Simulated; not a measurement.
# Si2Os2Nd, r2SCAN: a self-consistent calculation at fixed positions

Program: an electronic-structure code (development build), plane waves with its own PAW datasets. The cell is disordered. It was generated, and needn't be a real material.

## Input

Lengths are in Å, energies in eV and positions fractional. Keys for the starting density, mixing and convergence are left out.

```yaml
crystal:
  lattice:
    - [4.615157, -0.318857, -0.00161]
    - [0.495127, 4.774059, -0.477111]
    - [-0.002809, -0.224262, 3.995085]
  atoms:
    - { symbol: Si, position: [0.291967, 0.344082, 0.231018] }
    - { symbol: Si, position: [0.486597, 0.40511, 0.739875] }
    - { symbol: Os, position: [0.810503, 0.213907, 0.290082] }
    - { symbol: Os, position: [0.509152, 0.777296, 0.208863] }
    - { symbol: Nd, position: [0.043427, 0.7966, 0.713469] }
kpoints:
  mp_grid: { grid: [4, 4, 5], shift: [0.0, 0.0, 0.0] }
magnetization:
  spin_polarized: false
scf:
  occupations: { method: fermi_dirac, width: 0.0316 }
  lower_state_search: standard
hamiltonian:
  pseudopotentials: { kind: paw }
  xc: r2scan
basis:
  ecutwfc: 500
```

## Result

- Free energy: -31415.0834 eV per cell, -6283.0167 eV per atom (its zero depends on the PAW datasets)
- Energy extrapolated to zero smearing: -31415.0614 eV per cell
- Valence electrons: 54
- k-points at the start of the run: 42
- Spin: not polarised

Electrons near each atom are the smooth valence density's integral over a sphere (radii in Å: Si 1.40, Os 1.40, Nd 1.40). The spheres may overlap, only waves up to 11 Å⁻¹ are summed, and the values aren't ionic charges.

| Atom | Electrons |
|---|---|
| Si 1 | 4.28 |
| Si 2 | 4.02 |
| Os 3 | 15.11 |
| Os 4 | 15.05 |
| Nd 5 | 11.67 |

Long-wave Fourier components of the smooth valence density, as its integral over the cell times exp(-iG·r), in electrons:

| h k l | d, Å | Re | Im |
|---|---|---|---|
| 0 1 0 | 4.763 | 4.46 | 6.34 |
| 1 0 0 | 4.623 | -1.31 | 7.17 |
| 0 0 1 | 3.953 | -1.84 | -13.7 |
| 1 1 0 | 3.377 | 12.1 | -3.13 |
| 0 1 -1 | 3.303 | 6.47 | 5.47 |
| 1 -1 0 | 3.261 | -6.69 | 8.20 |
| 1 0 1 | 3.017 | 4.85 | 9.13 |
| 1 0 -1 | 2.993 | -14.1 | -12.5 |
| 0 1 1 | 2.834 | -6.26 | 1.15 |
| 1 1 -1 | 2.710 | 10.1 | -0.88 |
| 1 -1 1 | 2.666 | 19.4 | 9.36 |
| 1 1 1 | 2.446 | -14.4 | -4.59 |
| 1 -1 -1 | 2.388 | -13.8 | -4.34 |
| 0 2 0 | 2.381 | -16.5 | 2.55 |

This state isn't known to be the ground state.
